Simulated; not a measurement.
# Pt5Na, a composed functional: a self-consistent calculation at fixed positions

Program: an electronic-structure code (development build), plane waves with its own PAW datasets. The cell is a known structure type with other elements put in, at an estimated volume, with no exact symmetry. It was generated, and needn't be a real material.

## Input

Lengths are in Å, energies in eV and positions fractional. Keys for the starting density, mixing and convergence are left out.

```yaml
crystal:
  lattice:
    - [5.18954559, -0.02806949, -0.03869197]
    - [-2.61908167, 4.47533663, 0.00310224]
    - [-0.03128619, -0.01516686, 4.27467903]
  atoms:
    - { symbol: Pt, position: [0.514209, 0.009581, 0.496229] }
    - { symbol: Pt, position: [0.491174, 0.509222, 0.531774] }
    - { symbol: Pt, position: [0.997129, 0.511979, 0.518649] }
    - { symbol: Pt, position: [0.326818, 0.669395, 0.99891] }
    - { symbol: Pt, position: [0.643879, 0.307162, 0.991242] }
    - { symbol: Na, position: [0.015901, 0.008441, 0.997193] }
kpoints:
  mp_grid: { grid: [4, 4, 4], shift: [0.0, 0.0, 0.0] }
magnetization:
  spin_polarized: false
scf:
  occupations: { method: gaussian, width: 0.2041 }
  lower_state_search: "off"
hamiltonian:
  pseudopotentials: { kind: paw }
  xc:
    exchange: { pbe: { weight: 1.0, kappa: 1.25, mu: 0.1101 } }
    correlation: pbesol
basis:
  ecutwfc: 420
```

## Result

- Free energy: -63295.1039 eV per cell, -10549.1840 eV per atom (its zero depends on the PAW datasets)
- Energy extrapolated to zero smearing: -63295.0401 eV per cell
- Valence electrons: 99
- k-points at the start of the run: 36
- Spin: not polarised

Electrons near each atom are the smooth valence density's integral over a sphere (radii in Å: Pt 1.40, Na 1.40). The spheres may overlap, only waves up to 11 Å⁻¹ are summed, and the values aren't ionic charges.

| Atom | Electrons |
|---|---|
| Pt 1 | 17.43 |
| Pt 2 | 17.34 |
| Pt 3 | 17.35 |
| Pt 4 | 17.25 |
| Pt 5 | 17.25 |
| Na 6 | 8.41 |

Long-wave Fourier components of the smooth valence density, as its integral over the cell times exp(-iG·r), in electrons:

| h k l | d, Å | Re | Im |
|---|---|---|---|
| 1 -1 0 | 4.507 | -21.7 | 0.05 |
| 1 0 0 | 4.464 | -21.7 | -1.45 |
| 0 1 0 | 4.461 | -18.2 | -0.24 |
| 0 0 1 | 4.274 | -5.88 | 5.03 |
| 1 -1 -1 | 3.116 | 5.74 | -1.99 |
| 1 0 -1 | 3.113 | 5.80 | -1.45 |
| 0 1 -1 | 3.098 | 7.89 | 2.09 |
| 1 -1 1 | 3.087 | 6.41 | -0.14 |
| 0 1 1 | 3.075 | 8.41 | -5.69 |
| 1 0 1 | 3.062 | 5.20 | -3.30 |
| 2 -1 0 | 2.594 | 15.3 | -2.55 |
| 1 -2 0 | 2.592 | 15.1 | -1.34 |
| 1 1 0 | 2.568 | 14.8 | 3.91 |
| 2 -2 0 | 2.253 | 21.8 | 1.95 |

This state isn't known to be the ground state.
